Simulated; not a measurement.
# Rh2Er2, PBE: a self-consistent calculation at fixed positions

Program: an electronic-structure code (development build), plane waves with its own PAW datasets. The cell is disordered. It was generated, and needn't be a real material.

## Input

Lengths are in Å, energies in eV and positions fractional. Keys for the starting density, mixing and convergence are left out.

```yaml
crystal:
  lattice:
    - [4.051369, 0.365193, -0.050656]
    - [-0.029818, 4.54527, 0.165732]
    - [0.478131, -0.210423, 4.781253]
  atoms:
    - { symbol: Rh, position: [0.275811, 0.431686, 0.64634] }
    - { symbol: Rh, position: [0.901685, 0.946458, 0.745401] }
    - { symbol: Er, position: [0.921716, 0.384812, 0.163115] }
    - { symbol: Er, position: [0.443444, 0.915679, 0.328381] }
kpoints:
  mp_grid: { grid: [5, 4, 4], shift: [0.0, 0.0, 0.5] }
magnetization:
  spin_polarized: false
scf:
  occupations: { method: fermi_dirac }
  lower_state_search: "off"
hamiltonian:
  pseudopotentials: { kind: paw }
  xc: pbe
basis:
  ecutwfc: 420
```

## Result

- Free energy: -36978.3130 eV per cell, -9244.5783 eV per atom (its zero depends on the PAW datasets)
- Energy extrapolated to zero smearing: -36977.7600 eV per cell
- Valence electrons: 78
- k-points at the start of the run: 40
- Spin: not polarised

Electrons near each atom are the smooth valence density's integral over a sphere (radii in Å: Rh 1.40, Er 1.40). The spheres may overlap, only waves up to 11 Å⁻¹ are summed, and the values aren't ionic charges.

| Atom | Electrons |
|---|---|
| Rh 1 | 16.17 |
| Rh 2 | 16.11 |
| Er 3 | 20.13 |
| Er 4 | 20.19 |

Long-wave Fourier components of the smooth valence density, as the integral over the cell of the density times exp(-iG·r), in electrons:

| h k l | d, Å | Re | Im |
|---|---|---|---|
| 0 0 1 | 4.793 | -8.17 | -6.26 |
| 0 1 0 | 4.532 | 2.52 | -4.00 |
| 1 0 0 | 4.040 | 7.60 | -3.20 |
| 0 1 -1 | 3.318 | -4.33 | -6.88 |
| 0 1 1 | 3.268 | -8.00 | -5.42 |
| 1 0 1 | 3.225 | 18.3 | 21.7 |
| 1 1 0 | 3.150 | -11.2 | -5.84 |
| 1 0 -1 | 2.969 | 10.2 | 3.81 |
| 1 -1 0 | 2.898 | -12.1 | 17.3 |
| 1 1 1 | 2.701 | -32.4 | 7.59 |
| 1 1 -1 | 2.568 | 36.7 | -21.7 |
| 1 -1 1 | 2.560 | -7.94 | 30.7 |
| 1 -1 -1 | 2.407 | 0.03 | -36.9 |
| 0 0 2 | 2.396 | -23.1 | -9.27 |

This state isn't known to be the ground state. Spin polarisation was switched off, and a magnetic state may lie much lower.
